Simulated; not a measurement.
# Cu2Cd2Rb2, PBE: a self-consistent calculation at fixed positions

Program: an electronic-structure code (development build), plane waves with its own PAW datasets. The cell is a known structure type with other elements put in, at an estimated volume. It was generated, and needn't be a real material.

## Input

Lengths are in Å, energies in eV and positions fractional. Keys for the starting density, mixing and convergence are left out.

```yaml
crystal:
  lattice:
    - [4.724638, 0.0, 0.0]
    - [-2.362319, 4.091661, 0.0]
    - [0.0, 0.0, 9.43528]
  atoms:
    - { symbol: Cu, position: [0.3333, 0.6667, 0.75] }
    - { symbol: Cu, position: [0.6666, 0.3333, 0.25] }
    - { symbol: Cd, position: [0.3333, 0.6667, 0.25] }
    - { symbol: Cd, position: [0.6666, 0.3333, 0.75] }
    - { symbol: Rb, position: [0.0, 0.0, 0.0] }
    - { symbol: Rb, position: [0.0, 0.0, 0.5] }
kpoints:
  mp_grid: { grid: [5, 5, 2], shift: [0.0, 0.0, 0.5] }
magnetization:
  spin_polarized: false
scf:
  occupations: { method: fermi_dirac, width: 0.1136 }
  lower_state_search: "off"
hamiltonian:
  pseudopotentials: { kind: paw }
  xc: pbe
basis:
  ecutwfc: 420
```

## Result

- Free energy: -36292.7836 eV per cell, -6048.7973 eV per atom (its zero depends on the PAW datasets)
- Energy extrapolated to zero smearing: -36292.7383 eV per cell
- Valence electrons: 96
- k-points at the start of the run: 9
- Spin: not polarised

Electrons near each atom are the smooth valence density's integral over a sphere (radii in Å: Cu 1.40, Cd 1.40, Rb 1.40). The spheres may overlap, only waves up to 11 Å⁻¹ are summed, and the values aren't ionic charges.

| Atom | Electrons |
|---|---|
| Cu 1 | 18.30 |
| Cu 2 | 18.30 |
| Cd 3 | 18.76 |
| Cd 4 | 18.76 |
| Rb 5 | 7.52 |
| Rb 6 | 7.52 |

Long-wave Fourier components of the smooth valence density, as its integral over the cell times exp(-iG·r), in electrons:

| h k l | d, Å | Re | Im |
|---|---|---|---|
| 0 0 2 | 4.718 | -55.0 | 0.00 |
| 0 1 0 | 4.092 | -20.8 | 0.00 |
| 1 0 0 | 4.092 | -20.8 | -0.01 |
| 1 -1 0 | 4.092 | -20.8 | -0.01 |
| 0 1 1 | 3.754 | -1.09 | 0.00 |
| 0 1 -1 | 3.754 | 1.09 | 0.00 |
| 1 0 1 | 3.754 | 1.09 | 0.00 |
| 1 0 -1 | 3.754 | -1.09 | 0.00 |
| 1 -1 1 | 3.754 | -1.09 | 0.00 |
| 1 -1 -1 | 3.754 | 1.09 | 0.00 |
| 0 1 2 | 3.091 | 37.1 | 0.00 |
| 0 1 -2 | 3.091 | 37.1 | 0.00 |
| 1 0 2 | 3.091 | 37.1 | 0.01 |
| 1 0 -2 | 3.091 | 37.1 | 0.01 |

This state isn't known to be the ground state.
